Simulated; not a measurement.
# Cu2Ce2Sn2, PBE +U: a self-consistent calculation at fixed positions

Program: an electronic-structure code (development build), plane waves with its own PAW datasets. The cell is strained, with displaced atoms. It was generated, and needn't be a real material.

## Input

Lengths are in Å, energies in eV and positions fractional. Keys for the starting density, mixing and convergence are left out.

```yaml
crystal:
  lattice:
    - [2.225496, 3.870881, 0.00276]
    - [-2.228704, 3.872733, -0.005183]
    - [0.01363, -0.002401, 7.688322]
  atoms:
    - { symbol: Cu, position: [0.330295, 0.3468, 0.242112] }
    - { symbol: Cu, position: [0.646167, 0.647917, 0.744302] }
    - { symbol: Ce, position: [0.975589, 0.01174, 0.00292] }
    - { symbol: Ce, position: [0.997565, 0.985396, 0.500081] }
    - { symbol: Sn, position: [0.318834, 0.335013, 0.753362] }
    - { symbol: Sn, position: [0.682203, 0.672758, 0.260864] }
kpoints:
  mp_grid: { grid: [5, 5, 3], shift: [0.0, 0.5, 0.0] }
magnetization:
  spin_polarized: true
scf:
  occupations: { method: fermi_dirac }
hamiltonian:
  pseudopotentials: { kind: paw }
  xc: pbe
  hubbard:
    projectors: all-electron-ortho-atomic
    sites:
      - { species: Ce, l: f, u_eff: 5.88 }
      - { species: Cu, l: d, u_eff: 6.7 }
basis:
  ecutwfc: 420
```

## Result

- Free energy: -38449.9183 eV per cell, -6408.3197 eV per atom (its zero depends on the PAW datasets)
- Energy extrapolated to zero smearing: -38449.8887 eV per cell
- Valence electrons: 90
- k-points at the start of the run: 38
- Spin: collinear
- Total spin moment of the cell: about 2.1 μB

Electrons near each atom are the smooth valence density's integral over a sphere (radii in Å: Cu 1.40, Ce 1.40, Sn 1.40). The spheres may overlap, only waves up to 11 Å⁻¹ are summed, and the values aren't ionic charges. The spin moments are the program's own, from other spheres that don't overlap.

| Atom | Electrons | Spin moment, μB |
|---|---|---|
| Cu 1 | 18.71 | 0.00 |
| Cu 2 | 18.71 | 0.00 |
| Ce 3 | 9.37 | 1.01 |
| Ce 4 | 9.39 | 1.00 |
| Sn 5 | 12.54 | -0.01 |
| Sn 6 | 12.57 | -0.01 |

Long-wave Fourier components of the smooth valence density, as its integral over the cell times exp(-iG·r), in electrons:

| h k l | d, Å | Re | Im |
|---|---|---|---|
| 0 0 1 | 7.688 | -0.36 | -0.14 |
| 1 1 0 | 3.872 | -10.3 | 0.50 |
| 0 1 0 | 3.862 | -15.6 | 0.04 |
| 1 0 0 | 3.860 | -12.9 | -0.17 |
| 0 0 2 | 3.844 | -38.7 | -1.22 |
| 1 1 -1 | 3.459 | -13.9 | -1.17 |
| 1 1 1 | 3.457 | 14.1 | 4.65 |
| 0 1 -1 | 3.456 | 9.19 | -1.82 |
| 1 0 1 | 3.453 | -9.08 | -3.19 |
| 0 1 1 | 3.447 | -9.02 | -3.66 |
| 1 0 -1 | 3.446 | 9.23 | 0.98 |
| 0 1 -2 | 2.729 | 32.1 | -0.43 |
| 1 1 -2 | 2.729 | 25.4 | 1.41 |
| 1 0 2 | 2.728 | 27.9 | 2.33 |

This state isn't known to be the ground state. An open f shell has many self-consistent states, and a run often ends in a higher one.
